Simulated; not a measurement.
# Br2Yb2O, r2SCAN with spin-orbit coupling: a self-consistent calculation at fixed positions

Program: an electronic-structure code (development build), plane waves with its own PAW datasets. The cell is a crystal's, with a point defect. It was generated, and needn't be a real material.

## Input

Lengths are in Å, energies in eV and positions fractional. Keys for the starting density, mixing and convergence are left out.

```yaml
crystal:
  lattice:
    - [3.81836, -0.003504, 0.005552]
    - [-0.003504, 3.849113, 0.006439]
    - [0.012189, 0.014137, 8.377047]
  atoms:
    - { symbol: Br, position: [0.986183, 0.501703, 0.66979] }
    - { symbol: Br, position: [0.507785, 0.993386, 0.334576] }
    - { symbol: Yb, position: [0.996157, 0.481245, 0.141294], spin: 1, spin_axis: [0.00146, 0.00169, 1.0] }
    - { symbol: Yb, position: [0.49737, 0.004058, 0.8726], spin: 1, spin_axis: [0.00146, 0.00169, 1.0] }
    - { symbol: O, position: [0.9975, 0.989974, 0.004105] }
kpoints:
  mp_grid: { grid: [5, 5, 2], shift: [0.0, 0.5, 0.0] }
magnetization:
  noncollinear: true
  spin_orbit: true
scf:
  occupations: { method: gaussian, width: 0.0225 }
hamiltonian:
  pseudopotentials: { kind: paw_fr }
  xc: r2scan
basis:
  ecutwfc: 500
```

## Result

- Free energy: -33720.7399 eV per cell, -6744.1480 eV per atom (its zero depends on the PAW datasets)
- Energy extrapolated to zero smearing: -33720.7389 eV per cell
- Valence electrons: 68
- k-points at the start of the run: 50
- Spin: spinor wavefunctions
- Total spin moment of the cell: about (0.0, 0.0, -0.2) μB

Electrons near each atom are the smooth valence density's integral over a sphere (radii in Å: Br 1.40, Yb 1.40, O 0.95). The spheres may overlap, only waves up to 11 Å⁻¹ are summed, and the values aren't ionic charges. The spin moments are the program's own, under a smooth weight round each atom that overlaps its neighbours', so an atom can show some of a neighbour's spin and they needn't add up to the total.

| Atom | Electrons | Spin moment (x, y, z), μB |
|---|---|---|
| Br 1 | 6.10 | 0.00, 0.00, -0.02 |
| Br 2 | 6.11 | 0.00, 0.00, -0.02 |
| Yb 3 | 22.03 | 0.00, 0.00, 0.19 |
| Yb 4 | 22.05 | 0.00, 0.00, 0.21 |
| O 5 | 5.78 | 0.00, 0.00, -0.02 |

Long-wave Fourier components of the smooth valence density, as its integral over the cell times exp(-iG·r), in electrons:

| h k l | d, Å | Re | Im |
|---|---|---|---|
| 0 0 1 | 8.377 | 29.5 | -1.36 |
| 0 0 2 | 4.189 | -3.63 | 0.21 |
| 0 1 0 | 3.849 | 5.29 | -2.12 |
| 1 0 0 | 3.818 | 5.16 | 0.79 |
| 0 1 1 | 3.502 | 4.90 | 18.4 |
| 0 1 -1 | 3.493 | 7.28 | -21.3 |
| 1 0 1 | 3.478 | 4.30 | -20.3 |
| 1 0 -1 | 3.471 | 3.46 | 20.1 |
| 0 1 2 | 2.839 | 5.73 | 36.2 |
| 0 1 -2 | 2.829 | 8.67 | -34.9 |
| 1 0 2 | 2.826 | 2.20 | -36.2 |
| 1 0 -2 | 2.818 | 0.76 | 35.7 |
| 0 0 3 | 2.792 | -16.4 | 2.84 |
| 1 -1 0 | 2.713 | -31.0 | 0.57 |

This state isn't known to be the ground state.
